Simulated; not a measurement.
# O3Rh2, r2SCAN: a self-consistent calculation at fixed positions

Program: an electronic-structure code (development build), plane waves with its own PAW datasets. The system is an isolated atom, molecule or cluster in a periodic box.

## Input

Lengths are in Å, energies in eV and positions fractional. Keys for the starting density, mixing and convergence are left out.

```yaml
crystal:
  lattice:
    - [13.523821, 0.0, 0.0]
    - [0.0, 13.523821, 0.0]
    - [0.0, 0.0, 13.523821]
  atoms:
    - { symbol: O, position: [0.5, 0.5, 0.5] }
    - { symbol: Rh, position: [0.496928458, 0.496928458, 0.349494464] }
    - { symbol: O, position: [0.493856917, 0.346422923, 0.346422923] }
    - { symbol: Rh, position: [0.496928458, 0.650505536, 0.503071542] }
    - { symbol: O, position: [0.493856917, 0.653577077, 0.653577077] }
kpoints:
  mp_grid: { grid: [1, 1, 1], shift: [0.0, 0.0, 0.0] }
magnetization:
  spin_polarized: false
scf:
  occupations: { method: fermi_dirac }
  lower_state_search: "off"
hamiltonian:
  pseudopotentials: { kind: paw }
  xc: r2scan
basis:
  ecutwfc: 500
```

## Result

- Free energy: -14519.3871 eV per cell, -2903.8774 eV per atom (its zero depends on the PAW datasets)
- Energy extrapolated to zero smearing: -14519.1277 eV per cell
- Valence electrons: 52
- k-points at the start of the run: 1
- Spin: not polarised

Electrons near each atom are the smooth valence density's integral over a sphere (radii in Å: O 0.95, Rh 1.40). The spheres may overlap, only waves up to 11 Å⁻¹ are summed, and the values aren't ionic charges.

| Atom | Electrons |
|---|---|
| O 1 | 5.40 |
| Rh 2 | 15.87 |
| O 3 | 5.29 |
| Rh 4 | 15.87 |
| O 5 | 5.29 |

Long-wave Fourier components of the smooth valence density, as its integral over the cell times exp(-iG·r), in electrons:

| h k l | d, Å | Re | Im |
|---|---|---|---|
| 0 0 1 | 13.524 | -38.9 | -12.7 |
| 0 1 0 | 13.524 | -38.9 | 12.7 |
| 1 0 0 | 13.524 | -50.8 | -1.10 |
| 0 1 1 | 9.563 | 19.8 | 0.00 |
| 0 1 -1 | 9.563 | 37.3 | -25.2 |
| 1 0 1 | 9.563 | 37.7 | 13.2 |
| 1 0 -1 | 9.563 | 38.2 | -11.7 |
| 1 1 0 | 9.563 | 38.2 | -11.7 |
| 1 -1 0 | 9.563 | 37.7 | 13.2 |
| 1 1 1 | 7.808 | -19.3 | -0.18 |
| 1 1 -1 | 7.808 | -36.9 | 23.7 |
| 1 -1 1 | 7.808 | -35.9 | -25.4 |
| 1 -1 -1 | 7.808 | -19.3 | -0.18 |
| 0 0 2 | 6.762 | 12.1 | 13.7 |

This state isn't known to be the ground state.
